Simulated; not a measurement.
# BI3, revPBE: a self-consistent calculation at fixed positions

Program: an electronic-structure code (development build), plane waves with its own PAW datasets. The system is an isolated atom, molecule or cluster in a periodic box.

## Input

Lengths are in Å, energies in eV and positions fractional. Keys for the starting density, mixing and convergence are left out.

```yaml
crystal:
  lattice:
    - [11.27415, 0.0, 0.0]
    - [0.0, 10.472798, 0.0]
    - [0.0, 0.0, 10.956905]
  atoms:
    - { symbol: B, position: [0.48590457, 0.523982138, 0.491433857] }
    - { symbol: I, position: [0.653714259, 0.627217357, 0.49869817] }
    - { symbol: I, position: [0.346285741, 0.570033432, 0.643687923] }
    - { symbol: I, position: [0.440094159, 0.372782643, 0.356312077] }
kpoints:
  mp_grid: { grid: [1, 1, 1], shift: [0.0, 0.0, 0.0] }
magnetization:
  spin_polarized: false
scf:
  occupations: { method: fermi_dirac }
  lower_state_search: "off"
hamiltonian:
  pseudopotentials: { kind: paw }
  xc: revpbe
basis:
  ecutwfc: 420
```

## Result

- Free energy: -22715.2976 eV per cell, -5678.8244 eV per atom (its zero depends on the PAW datasets)
- Energy extrapolated to zero smearing: -22715.2976 eV per cell
- Valence electrons: 54
- k-points at the start of the run: 1
- Spin: not polarised

Electrons near each atom are the smooth valence density's integral over a sphere (radii in Å: B 1.15, I 1.40). The spheres may overlap, only waves up to 11 Å⁻¹ are summed, and the values aren't ionic charges.

| Atom | Electrons |
|---|---|
| B 1 | 2.47 |
| I 2 | 15.10 |
| I 3 | 15.05 |
| I 4 | 15.08 |

Long-wave Fourier components of the smooth valence density, as its integral over the cell times exp(-iG·r), in electrons:

| h k l | d, Å | Re | Im |
|---|---|---|---|
| 1 0 0 | 11.274 | -36.4 | -6.25 |
| 0 0 1 | 10.957 | -39.1 | -0.24 |
| 0 1 0 | 10.473 | -39.9 | 7.28 |
| 1 0 1 | 7.857 | 31.5 | 3.54 |
| 1 0 -1 | 7.857 | 20.2 | -5.54 |
| 1 1 0 | 7.673 | 19.0 | 6.64 |
| 1 -1 0 | 7.673 | 34.4 | 7.04 |
| 0 1 1 | 7.571 | 14.9 | -10.9 |
| 0 1 -1 | 7.571 | 42.3 | -6.35 |
| 1 1 1 | 6.285 | -6.22 | 7.01 |
| 1 1 -1 | 6.285 | -15.8 | -3.85 |
| 1 -1 1 | 6.285 | -43.0 | -12.3 |
| 1 -1 -1 | 6.285 | -10.5 | 5.43 |
| 2 0 0 | 5.637 | 2.57 | 10.1 |

This state isn't known to be the ground state.
